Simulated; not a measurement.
# Ga2MnCo, a composed functional: a self-consistent calculation at fixed positions

Program: an electronic-structure code (development build), plane waves with its own PAW datasets. The cell is strained, with displaced atoms. It was generated, and needn't be a real material.

## Input

Lengths are in Å, energies in eV and positions fractional. Keys for the starting density, mixing and convergence are left out.

```yaml
crystal:
  lattice:
    - [0.043099, 2.92498, 2.913453]
    - [2.970856, 0.001002, 2.95555]
    - [2.922934, 2.919154, 0.048925]
  atoms:
    - { symbol: Ga, position: [0.219962, 0.253067, 0.253839] }
    - { symbol: Ga, position: [0.738069, 0.786554, 0.742278] }
    - { symbol: Mn, position: [0.510887, 0.485257, 0.505757] }
    - { symbol: Co, position: [0.98656, 0.00749, 0.00367] }
kpoints:
  mp_grid: { grid: [5, 5, 5], shift: [0.0, 0.0, 0.0] }
magnetization:
  spin_polarized: false
scf:
  occupations: { method: fermi_dirac, width: 0.0131 }
  lower_state_search: "off"
hamiltonian:
  pseudopotentials: { kind: paw }
  xc:
    exchange: { pbe: { weight: 1.0, kappa: 0.684, mu: 0.1115 } }
    correlation: { pbe: { weight: 1.0, beta: 0.0788 } }
basis:
  ecutwfc: 420
```

## Result

- Free energy: -16394.9018 eV per cell, -4098.7254 eV per atom (its zero depends on the PAW datasets)
- Energy extrapolated to zero smearing: -16394.8993 eV per cell
- Valence electrons: 58
- k-points at the start of the run: 63
- Spin: not polarised

Electrons near each atom are the smooth valence density's integral over a sphere (radii in Å: Ga 1.40, Mn 1.40, Co 1.39). The spheres may overlap, only waves up to 11 Å⁻¹ are summed, and the values aren't ionic charges.

| Atom | Electrons |
|---|---|
| Ga 1 | 12.52 |
| Ga 2 | 12.50 |
| Mn 3 | 14.84 |
| Co 4 | 16.94 |

Long-wave Fourier components of the smooth valence density, as its integral over the cell times exp(-iG·r), in electrons:

| h k l | d, Å | Re | Im |
|---|---|---|---|
| 1 1 1 | 3.406 | -0.27 | 0.28 |
| 0 1 0 | 3.405 | 4.23 | -1.95 |
| 1 0 0 | 3.340 | 3.24 | 2.05 |
| 0 0 1 | 3.331 | 1.48 | 0.09 |
| 0 1 1 | 2.924 | 4.92 | 1.74 |
| 1 0 1 | 2.922 | 4.92 | -2.92 |
| 1 1 0 | 2.909 | 5.02 | 0.59 |
| 1 2 1 | 2.095 | 31.5 | -1.15 |
| 1 -1 0 | 2.069 | 31.0 | 3.64 |
| 1 1 2 | 2.065 | 31.6 | -0.01 |
| 2 1 1 | 2.064 | 31.2 | 2.45 |
| 0 1 -1 | 2.059 | 31.2 | -1.15 |
| 1 0 -1 | 2.031 | 30.9 | 2.45 |
| 0 2 1 | 1.778 | -0.10 | -1.45 |

This state isn't known to be the ground state.
